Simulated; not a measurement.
# Ga2Ge2Li2, PBE: a self-consistent calculation at fixed positions

Program: an electronic-structure code (development build), plane waves with its own PAW datasets. The cell is disordered. It was generated, and needn't be a real material.

## Input

Lengths are in Å, energies in eV and positions fractional. Keys for the starting density, mixing and convergence are left out.

```yaml
crystal:
  lattice:
    - [5.303687, 0.573084, -0.677093]
    - [-0.197788, 4.318609, 0.062001]
    - [-0.498085, -0.155734, 4.638153]
  atoms:
    - { symbol: Ga, position: [0.641307, 0.532937, 0.224035] }
    - { symbol: Ga, position: [0.289907, 0.575938, 0.527526] }
    - { symbol: Ge, position: [0.227644, 0.862615, 0.001983] }
    - { symbol: Ge, position: [0.976756, 0.376951, 0.824577] }
    - { symbol: Li, position: [0.688516, 0.896725, 0.78792] }
    - { symbol: Li, position: [0.924887, 0.016999, 0.355229] }
kpoints:
  mp_grid: { grid: [4, 4, 4], shift: [0.0, 0.0, 0.5] }
magnetization:
  spin_polarized: false
scf:
  occupations: { method: fermi_dirac }
  lower_state_search: "off"
hamiltonian:
  pseudopotentials: { kind: paw }
  xc: pbe
basis:
  ecutwfc: 420
```

## Result

- Free energy: -16565.2446 eV per cell, -2760.8741 eV per atom (its zero depends on the PAW datasets)
- Energy extrapolated to zero smearing: -16565.2145 eV per cell
- Valence electrons: 60
- k-points at the start of the run: 32
- Spin: not polarised

Electrons near each atom are the smooth valence density's integral over a sphere (radii in Å: Ga 1.40, Ge 1.40, Li 1.40). The spheres may overlap, only waves up to 11 Å⁻¹ are summed, and the values aren't ionic charges.

| Atom | Electrons |
|---|---|
| Ga 1 | 11.94 |
| Ga 2 | 12.01 |
| Ge 3 | 13.03 |
| Ge 4 | 12.95 |
| Li 5 | 2.81 |
| Li 6 | 2.92 |

Long-wave Fourier components of the smooth valence density, as the integral over the cell of the density times exp(-iG·r), in electrons:

| h k l | d, Å | Re | Im |
|---|---|---|---|
| 1 0 0 | 5.219 | 5.02 | -9.08 |
| 0 0 1 | 4.538 | 7.10 | 1.79 |
| 0 1 0 | 4.316 | -16.7 | 8.90 |
| 1 0 -1 | 3.906 | -0.32 | -12.5 |
| 1 1 0 | 3.425 | 13.5 | -13.5 |
| 1 -1 0 | 3.236 | -7.50 | 4.48 |
| 0 1 -1 | 3.128 | 2.93 | -0.13 |
| 0 1 1 | 3.127 | 15.2 | 2.04 |
| 1 0 1 | 3.086 | 12.0 | 12.8 |
| 1 1 -1 | 2.961 | 1.46 | -5.47 |
| 1 -1 -1 | 2.835 | 5.46 | 0.43 |
| 2 0 0 | 2.610 | -9.25 | -3.82 |
| 1 1 1 | 2.552 | -3.60 | -25.4 |
| 2 0 -1 | 2.532 | 9.97 | -13.5 |

This state isn't known to be the ground state.
